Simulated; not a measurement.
# Ni6Ga6, PBE: a self-consistent calculation at fixed positions

Program: an electronic-structure code (development build), plane waves with its own PAW datasets. The cell is a crystal's, with a point defect. It was generated, and needn't be a real material.

## Input

Lengths are in Å, energies in eV and positions fractional. Keys for the starting density, mixing and convergence are left out.

```yaml
crystal:
  lattice:
    - [4.017991, -0.021094, 0.006566]
    - [-2.020987, 3.339535, 3.825347]
    - [2.03354, -3.5513, 4.023759]
  atoms:
    - { symbol: Ni, position: [0.509084, 0.99405, 0.010802] }
    - { symbol: Ni, position: [0.485808, 0.486923, 0.501961] }
    - { symbol: Ni, position: [0.499283, 0.740897, 0.244967] }
    - { symbol: Ni, position: [0.497524, 0.262055, 0.759255] }
    - { symbol: Ga, position: [0.990978, 0.74559, 0.258486] }
    - { symbol: Ni, position: [0.004154, 0.251533, 0.748788] }
    - { symbol: Ga, position: [0.322268, 0.079173, 0.42304] }
    - { symbol: Ni, position: [0.341346, 0.58918, 0.914507] }
    - { symbol: Ga, position: [0.672198, 0.423428, 0.094108] }
    - { symbol: Ga, position: [0.676654, 0.90402, 0.574952] }
    - { symbol: Ga, position: [0.997661, 0.001263, 0.003709] }
    - { symbol: Ga, position: [0.987409, 0.492559, 0.518986] }
kpoints:
  mp_grid: { grid: [5, 4, 4], shift: [0.0, 0.5, 0.0] }
magnetization:
  spin_polarized: false
scf:
  occupations: { method: fermi_dirac }
  lower_state_search: "off"
hamiltonian:
  pseudopotentials: { kind: paw }
  xc: pbe
basis:
  ecutwfc: 420
```

## Result

- Free energy: -57706.3115 eV per cell, -4808.8593 eV per atom (its zero depends on the PAW datasets)
- Energy extrapolated to zero smearing: -57706.2384 eV per cell
- Valence electrons: 186
- k-points at the start of the run: 40
- Spin: not polarised

Electrons near each atom are the smooth valence density's integral over a sphere (radii in Å: Ni 1.38, Ga 1.40). The spheres may overlap, only waves up to 11 Å⁻¹ are summed, and the values aren't ionic charges.

| Atom | Electrons |
|---|---|
| Ni 1 | 20.66 |
| Ni 2 | 21.07 |
| Ni 3 | 20.85 |
| Ni 4 | 20.70 |
| Ga 5 | 15.56 |
| Ni 6 | 20.90 |
| Ga 7 | 13.46 |
| Ni 8 | 18.75 |
| Ga 9 | 13.40 |
| Ga 10 | 13.38 |
| Ga 11 | 14.89 |
| Ga 12 | 15.12 |

Long-wave Fourier components of the smooth valence density, as its integral over the cell times exp(-iG·r), in electrons:

| h k l | d, Å | Re | Im |
|---|---|---|---|
| 0 0 1 | 5.310 | 4.09 | 7.07 |
| 0 1 0 | 5.029 | -7.13 | -1.85 |
| 0 1 1 | 3.920 | 60.8 | -1.17 |
| 1 0 1 | 3.580 | -0.70 | 3.26 |
| 1 -1 0 | 3.572 | 4.85 | 10.9 |
| 1 -1 1 | 3.483 | -28.0 | 7.00 |
| 1 0 0 | 3.451 | -35.4 | -3.24 |
| 0 1 -1 | 3.431 | -26.4 | 7.87 |
| 0 0 2 | 2.655 | 14.6 | 0.47 |
| 1 0 2 | 2.644 | 15.4 | -4.44 |
| 1 -1 -1 | 2.623 | 4.76 | 4.89 |
| 1 -2 0 | 2.566 | 15.9 | -0.87 |
| 1 1 1 | 2.559 | 6.00 | 2.47 |
| 1 -1 2 | 2.521 | -2.60 | 2.26 |

This state isn't known to be the ground state.
